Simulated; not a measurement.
# Si4Cm4, a composed functional: a self-consistent calculation at fixed positions

Program: an electronic-structure code (development build), plane waves with its own PAW datasets. The cell is disordered. It was generated, and needn't be a real material.

## Input

Lengths are in Å, energies in eV and positions fractional. Keys for the starting density, mixing and convergence are left out.

```yaml
crystal:
  lattice:
    - [5.137973, 0.246958, -0.128414]
    - [-0.779461, 5.910322, 0.555264]
    - [-0.612004, -0.712445, 7.058655]
  atoms:
    - { symbol: Si, position: [0.53386, 0.069665, 0.445375] }
    - { symbol: Si, position: [0.003288, 0.332279, 0.541147] }
    - { symbol: Si, position: [0.721916, 0.095222, 0.098745] }
    - { symbol: Si, position: [0.385436, 0.315363, 0.885316] }
    - { symbol: Cm, position: [0.460664, 0.520458, 0.31334] }
    - { symbol: Cm, position: [0.004614, 0.848504, 0.409661] }
    - { symbol: Cm, position: [0.936594, 0.551471, 0.998575] }
    - { symbol: Cm, position: [0.435382, 0.807127, 0.789721] }
kpoints:
  mp_grid: { grid: [4, 3, 3], shift: [0.0, 0.0, 0.5] }
magnetization:
  spin_polarized: false
scf:
  occupations: { method: fermi_dirac, width: 0.1147 }
  lower_state_search: "off"
hamiltonian:
  pseudopotentials: { kind: paw }
  xc: { exchange: { rpbe: 0.89, pbe: 0.11 }, correlation: lyp }
basis:
  ecutwfc: 420
```

## Result

- Free energy: -67306.4614 eV per cell, -8413.3077 eV per atom (its zero depends on the PAW datasets)
- Energy extrapolated to zero smearing: -67305.1047 eV per cell
- Valence electrons: 88
- k-points at the start of the run: 19
- Spin: not polarised

Electrons near each atom are the smooth valence density's integral over a sphere (radii in Å: Si 1.40, Cm 1.40). The spheres may overlap, only waves up to 11 Å⁻¹ are summed, and the values aren't ionic charges.

| Atom | Electrons |
|---|---|
| Si 1 | 3.23 |
| Si 2 | 2.96 |
| Si 3 | 3.14 |
| Si 4 | 3.13 |
| Cm 5 | 15.53 |
| Cm 6 | 15.60 |
| Cm 7 | 15.56 |
| Cm 8 | 15.54 |

Long-wave Fourier components of the smooth valence density, as its integral over the cell times exp(-iG·r), in electrons:

| h k l | d, Å | Re | Im |
|---|---|---|---|
| 0 0 1 | 7.073 | -0.86 | -7.62 |
| 0 1 0 | 5.966 | -12.6 | 24.7 |
| 1 0 0 | 5.093 | -1.94 | -2.60 |
| 0 1 -1 | 4.573 | -9.10 | -12.0 |
| 0 1 1 | 4.548 | -16.7 | 7.29 |
| 1 0 -1 | 4.380 | -3.00 | 12.1 |
| 1 -1 0 | 4.047 | -1.95 | -3.01 |
| 1 0 1 | 3.924 | 5.03 | -0.83 |
| 1 1 0 | 3.720 | 5.36 | 0.99 |
| 1 -1 -1 | 3.654 | -8.93 | 19.3 |
| 0 0 2 | 3.537 | 1.78 | 24.1 |
| 1 1 -1 | 3.418 | -35.2 | 4.70 |
| 1 -1 1 | 3.386 | -24.6 | -17.6 |
| 1 1 1 | 3.180 | -1.60 | -21.0 |

This state isn't known to be the ground state.
